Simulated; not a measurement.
# SnNbRh, PBE: a self-consistent calculation at fixed positions

Program: an electronic-structure code (development build), plane waves with its own PAW datasets. The cell matches entry 1523921 of the Crystallography Open Database, at 1.006 times its volume per atom.

## Input

Lengths are in Å, energies in eV and positions fractional. Keys for the starting density, mixing and convergence are left out.

```yaml
crystal:
  lattice:
    - [0.0, 3.071736, 3.071736]
    - [3.071736, 0.0, 3.071736]
    - [3.071736, 3.071736, 0.0]
  atoms:
    - { symbol: Sn, position: [0.25, 0.25, 0.25] }
    - { symbol: Nb, position: [0.0, 0.0, 0.0] }
    - { symbol: Rh, position: [0.5, 0.5, 0.5] }
kpoints:
  mp_grid: { grid: [5, 5, 5], shift: [0.0, 0.0, 0.0] }
magnetization:
  spin_polarized: false
scf:
  occupations: { method: fermi_dirac }
  lower_state_search: "off"
hamiltonian:
  pseudopotentials: { kind: paw }
  xc: pbe
basis:
  ecutwfc: 420
```

## Result

- Free energy: -16978.2400 eV per cell, -5659.4133 eV per atom (its zero depends on the PAW datasets)
- Energy extrapolated to zero smearing: -16978.1813 eV per cell
- Valence electrons: 44
- k-points at the start of the run: 10
- Spin: not polarised

Electrons near each atom are the smooth valence density's integral over a sphere (radii in Å: Sn 1.40, Nb 1.40, Rh 1.40). The spheres may overlap, only waves up to 11 Å⁻¹ are summed, and the values aren't ionic charges.

| Atom | Electrons |
|---|---|
| Sn 1 | 12.86 |
| Nb 2 | 11.32 |
| Rh 3 | 16.32 |

Long-wave Fourier components of the smooth valence density, as its integral over the cell times exp(-iG·r), in electrons:

| h k l | d, Å | Re | Im |
|---|---|---|---|
| 1 1 1 | 3.547 | -4.19 | 9.27 |
| 0 0 1 | 3.547 | -4.19 | -9.27 |
| 0 1 0 | 3.547 | -4.19 | -9.27 |
| 1 0 0 | 3.547 | -4.19 | -9.27 |
| 0 1 1 | 3.072 | 9.46 | 0.00 |
| 1 0 1 | 3.072 | 9.46 | 0.00 |
| 1 1 0 | 3.072 | 9.46 | 0.00 |
| 1 2 1 | 2.172 | 17.6 | 0.00 |
| 2 1 1 | 2.172 | 17.6 | 0.00 |
| 0 1 -1 | 2.172 | 17.6 | 0.00 |
| 1 0 -1 | 2.172 | 17.6 | 0.00 |
| 1 1 2 | 2.172 | 17.6 | 0.00 |
| 1 -1 0 | 2.172 | 17.6 | 0.00 |
| 0 1 2 | 1.852 | -2.64 | 4.59 |

This state isn't known to be the ground state.
